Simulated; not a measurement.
# NiW, r2SCAN: a self-consistent calculation at fixed positions

Program: an electronic-structure code (development build), plane waves with its own PAW datasets. The system is an isolated atom, molecule or cluster in a periodic box.

## Input

Lengths are in Å, energies in eV and positions fractional. Keys for the starting density, mixing and convergence are left out.

```yaml
crystal:
  lattice:
    - [10.368458, 0.0, 0.0]
    - [0.0, 11.022266, 0.0]
    - [0.0, 0.0, 12.948292]
  atoms:
    - { symbol: Ni, position: [0.711102, 0.081375, 0.407329] }
    - { symbol: W, position: [0.688187, 0.247836, 0.252458] }
kpoints:
  mp_grid: { grid: [1, 1, 1], shift: [0.0, 0.0, 0.0] }
magnetization:
  spin_polarized: false
scf:
  occupations: { method: fermi_dirac, width: 0.0574 }
  lower_state_search: "off"
hamiltonian:
  pseudopotentials: { kind: paw }
  xc: r2scan
basis:
  ecutwfc: 500
```

## Result

- Free energy: -16228.3133 eV per cell, -8114.1566 eV per atom (its zero depends on the PAW datasets)
- Energy extrapolated to zero smearing: -16228.2924 eV per cell
- Valence electrons: 32
- k-points at the start of the run: 1
- Spin: not polarised

Electrons near each atom are the smooth valence density's integral over a sphere (radii in Å: Ni 1.38, W 1.40). The spheres may overlap, only waves up to 11 Å⁻¹ are summed, and the values aren't ionic charges.

| Atom | Electrons |
|---|---|
| Ni 1 | 17.00 |
| W 2 | 11.83 |

Long-wave Fourier components of the smooth valence density, as its integral over the cell times exp(-iG·r), in electrons:

| h k l | d, Å | Re | Im |
|---|---|---|---|
| 0 0 1 | 12.948 | -15.0 | -23.2 |
| 0 1 0 | 11.022 | 15.5 | -21.9 |
| 1 0 0 | 10.368 | -9.18 | 29.0 |
| 0 1 1 | 8.393 | -29.8 | -1.20 |
| 0 1 -1 | 8.393 | 5.01 | 16.0 |
| 1 0 1 | 8.093 | 24.4 | -7.08 |
| 1 0 -1 | 8.093 | -17.3 | -21.2 |
| 1 1 0 | 7.552 | 15.9 | 21.3 |
| 1 -1 0 | 7.552 | -23.3 | 7.92 |
| 1 1 1 | 6.524 | 9.64 | -26.8 |
| 1 1 -1 | 6.524 | -17.7 | -0.13 |
| 1 -1 1 | 6.524 | 12.4 | 7.59 |
| 1 -1 -1 | 6.524 | 7.38 | -27.4 |
| 0 0 2 | 6.474 | -5.43 | 16.0 |

This state isn't known to be the ground state.
